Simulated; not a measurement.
# Zn2Pd2, a composed functional: a self-consistent calculation at fixed positions

Program: an electronic-structure code (development build), plane waves with its own PAW datasets. The cell is strained, with displaced atoms. It was generated, and needn't be a real material.

## Input

Lengths are in Å, energies in eV and positions fractional. Keys for the starting density, mixing and convergence are left out.

```yaml
crystal:
  lattice:
    - [4.044882, 0.006096, 0.005565]
    - [0.006096, 4.042281, 0.003985]
    - [0.004542, 0.003252, 3.290486]
  atoms:
    - { symbol: Zn, position: [0.935815, 0.525006, 0.505064] }
    - { symbol: Zn, position: [0.447285, 0.983533, 0.488206] }
    - { symbol: Pd, position: [0.020613, 0.975999, 0.056153] }
    - { symbol: Pd, position: [0.534434, 0.535866, 0.99255] }
kpoints:
  mp_grid: { grid: [3, 3, 4], shift: [0, 0, 0] }
magnetization:
  spin_polarized: false
scf:
  occupations: { method: methfessel_paxton, width: 0.0578 }
hamiltonian:
  pseudopotentials: { kind: paw }
  xc: { preset: r2scan0, exx: 0.068 }
basis:
  ecutwfc: 500
```

## Result

The hybrid ran on the mesh above. Its free energy and density were then corrected to a 5×5×6 mesh, by adding the change that an r2SCAN run showed between the two meshes.

- Free energy: -20622.4558 eV per cell, -5155.6139 eV per atom (its zero depends on the PAW datasets)
- Valence electrons: 60
- k-points at the start of the run: 19
- Spin: not polarised

Electrons near each atom are the smooth valence density's integral over a sphere (radii in Å: Zn 1.40, Pd 1.40). The spheres may overlap, only waves up to 11 Å⁻¹ are summed, and the values aren't ionic charges.

| Atom | Electrons |
|---|---|
| Zn 1 | 11.83 |
| Zn 2 | 11.77 |
| Pd 3 | 17.66 |
| Pd 4 | 17.65 |

Long-wave Fourier components of the smooth valence density, as its integral over the cell times exp(-iG·r), in electrons:

| h k l | d, Å | Re | Im |
|---|---|---|---|
| 1 0 0 | 4.045 | -0.04 | 1.86 |
| 0 1 0 | 4.042 | 0.27 | 7.81 |
| 0 0 1 | 3.291 | 6.54 | -4.14 |
| 1 1 0 | 2.864 | 5.95 | -10.1 |
| 1 -1 0 | 2.855 | 7.02 | -9.30 |
| 1 0 1 | 2.556 | -1.13 | -2.75 |
| 0 1 1 | 2.554 | -0.06 | -3.04 |
| 0 1 -1 | 2.549 | -0.95 | 6.41 |
| 1 0 -1 | 2.549 | 0.57 | 3.59 |
| 1 1 1 | 2.164 | 28.0 | -1.11 |
| 1 -1 1 | 2.157 | 27.2 | 1.03 |
| 1 1 -1 | 2.156 | 27.8 | 3.41 |
| 1 -1 -1 | 2.156 | 28.8 | 5.12 |
| 2 0 0 | 2.022 | 23.6 | 3.53 |

This state isn't known to be the ground state.
